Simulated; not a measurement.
# Co2F4, PBE: a self-consistent calculation at fixed positions

Program: an electronic-structure code (development build), plane waves with its own PAW datasets. The cell is a known structure type with other elements put in, at an estimated volume. It was generated, and needn't be a real material.

## Input

Lengths are in Å, energies in eV and positions fractional. Keys for the starting density, mixing and convergence are left out.

```yaml
crystal:
  lattice:
    - [4.86883047, 0.0, 0.0]
    - [0.0, 4.86883047, 0.0]
    - [0.0, 0.0, 3.20053387]
  atoms:
    - { symbol: Co, position: [0.0, 0.0, 0.0], spin: 3.0 }
    - { symbol: Co, position: [0.5, 0.5, 0.5], spin: -3.0 }
    - { symbol: F, position: [0.304, 0.304, 0.0] }
    - { symbol: F, position: [0.696, 0.696, 0.0] }
    - { symbol: F, position: [0.804, 0.196, 0.5] }
    - { symbol: F, position: [0.196, 0.804, 0.5] }
kpoints:
  mp_grid: { grid: [4, 4, 6], shift: [0.0, 0.0, 0.0] }
magnetization:
  spin_polarized: true
scf:
  occupations: { method: fermi_dirac }
hamiltonian:
  pseudopotentials: { kind: paw }
  xc: pbe
basis:
  ecutwfc: 420
```

## Result

- Free energy: -13484.9425 eV per cell, -2247.4904 eV per atom (its zero depends on the PAW datasets)
- Energy extrapolated to zero smearing: -13484.9159 eV per cell
- Valence electrons: 62
- k-points at the start of the run: 28
- Spin: collinear
- Total spin moment of the cell: about 0.0 μB

Electrons near each atom are the smooth valence density's integral over a sphere (radii in Å: Co 1.39, F 0.96). The spheres may overlap, only waves up to 11 Å⁻¹ are summed, and the values aren't ionic charges. The spin moments are the program's own, from other spheres that don't overlap.

| Atom | Electrons | Spin moment, μB |
|---|---|---|
| Co 1 | 16.18 | 2.55 |
| Co 2 | 16.18 | -2.55 |
| F 3 | 6.71 | -0.03 |
| F 4 | 6.71 | -0.03 |
| F 5 | 6.71 | 0.03 |
| F 6 | 6.71 | 0.03 |

Long-wave Fourier components of the smooth valence density, as its integral over the cell times exp(-iG·r), in electrons:

| h k l | d, Å | Re | Im |
|---|---|---|---|
| 1 1 0 | 3.443 | 28.9 | 0.00 |
| 1 -1 0 | 3.443 | 28.9 | 0.00 |
| 0 1 1 | 2.674 | 16.5 | 0.00 |
| 0 1 -1 | 2.674 | 16.5 | 0.00 |
| 1 0 1 | 2.674 | 16.5 | 0.00 |
| 1 0 -1 | 2.674 | 16.5 | 0.00 |
| 0 2 0 | 2.434 | 7.36 | 0.00 |
| 2 0 0 | 2.434 | 7.36 | 0.00 |
| 1 1 1 | 2.344 | -16.5 | 0.00 |
| 1 1 -1 | 2.344 | -16.5 | 0.00 |
| 1 -1 1 | 2.344 | 16.5 | 0.00 |
| 1 -1 -1 | 2.344 | 16.5 | 0.00 |
| 1 2 0 | 2.177 | 10.3 | 0.00 |
| 1 -2 0 | 2.177 | -10.3 | 0.00 |

This state isn't known to be the ground state.
